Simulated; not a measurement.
# Pr4Se3N2, PBE: a self-consistent calculation at fixed positions

Program: an electronic-structure code (development build), plane waves with its own PAW datasets. The cell is a known structure type with other elements put in, at an estimated volume. It was generated, and needn't be a real material.

## Input

Lengths are in Å, energies in eV and positions fractional. Keys for the starting density, mixing and convergence are left out.

```yaml
crystal:
  lattice:
    - [0.0, 4.05990331, 0.0]
    - [6.86548889, -2.02995115, 0.0]
    - [0.03397804, 2.02995115, -8.11343258]
  atoms:
    - { symbol: Pr, position: [0.11416, 0.86915, 0.64083] }
    - { symbol: Pr, position: [0.88584, 0.13085, 0.35917] }
    - { symbol: Se, position: [0.0, 0.0, 0.0] }
    - { symbol: "N", position: [0.2887, 0.9376, 0.3602] }
    - { symbol: "N", position: [0.7113, 0.0624, 0.6398] }
    - { symbol: Se, position: [0.39381, 0.55982, 0.7722] }
    - { symbol: Se, position: [0.60619, 0.44018, 0.2278] }
    - { symbol: Pr, position: [0.29206, 0.73251, 0.14839] }
    - { symbol: Pr, position: [0.70794, 0.26749, 0.85161] }
kpoints:
  mp_grid: { grid: [5, 3, 3], shift: [0.0, 0.5, 0.0] }
magnetization:
  spin_polarized: true
scf:
  occupations: { method: fermi_dirac, width: 0.0536 }
hamiltonian:
  pseudopotentials: { kind: paw }
  xc: pbe
basis:
  ecutwfc: 420
```

## Result

- Free energy: -44929.2994 eV per cell, -4992.1444 eV per atom (its zero depends on the PAW datasets)
- Energy extrapolated to zero smearing: -44929.1851 eV per cell
- Valence electrons: 110
- k-points at the start of the run: 23
- Spin: collinear
- Total spin moment of the cell: about 8.0 μB

Electrons near each atom are the smooth valence density's integral over a sphere (radii in Å: Pr 1.40, Se 1.40, N 1.02). The spheres may overlap, only waves up to 11 Å⁻¹ are summed, and the values aren't ionic charges. The spin moments are the program's own, from other spheres that don't overlap.

| Atom | Electrons | Spin moment, μB |
|---|---|---|
| Pr 1 | 10.50 | 1.81 |
| Pr 2 | 10.50 | 1.81 |
| Se 3 | 15.17 | -0.05 |
| N 4 | 4.85 | -0.11 |
| N 5 | 4.85 | -0.11 |
| Se 6 | 15.10 | -0.05 |
| Se 7 | 15.10 | -0.05 |
| Pr 8 | 10.50 | 1.87 |
| Pr 9 | 10.50 | 1.87 |

Long-wave Fourier components of the smooth valence density, as its integral over the cell times exp(-iG·r), in electrons:

| h k l | d, Å | Re | Im |
|---|---|---|---|
| 0 0 1 | 8.113 | 12.3 | 0.00 |
| 0 1 0 | 6.865 | 8.38 | 0.00 |
| 0 1 1 | 5.252 | -7.61 | 0.00 |
| 0 1 -1 | 5.230 | -1.39 | 0.00 |
| 0 0 2 | 4.057 | -21.2 | 0.00 |
| 1 0 1 | 3.787 | 6.89 | 0.00 |
| 1 -1 0 | 3.787 | 6.89 | 0.00 |
| 1 0 0 | 3.785 | -1.95 | 0.00 |
| 1 -1 1 | 3.785 | -1.95 | 0.00 |
| 0 1 2 | 3.499 | 48.0 | 0.00 |
| 0 1 -2 | 3.486 | 13.4 | 0.00 |
| 0 2 0 | 3.433 | 20.9 | 0.00 |
| 0 2 1 | 3.166 | 11.6 | 0.00 |
| 1 0 2 | 3.162 | 19.7 | 0.00 |

This state isn't known to be the ground state. An open f shell has many self-consistent states, and a run often ends in a higher one.
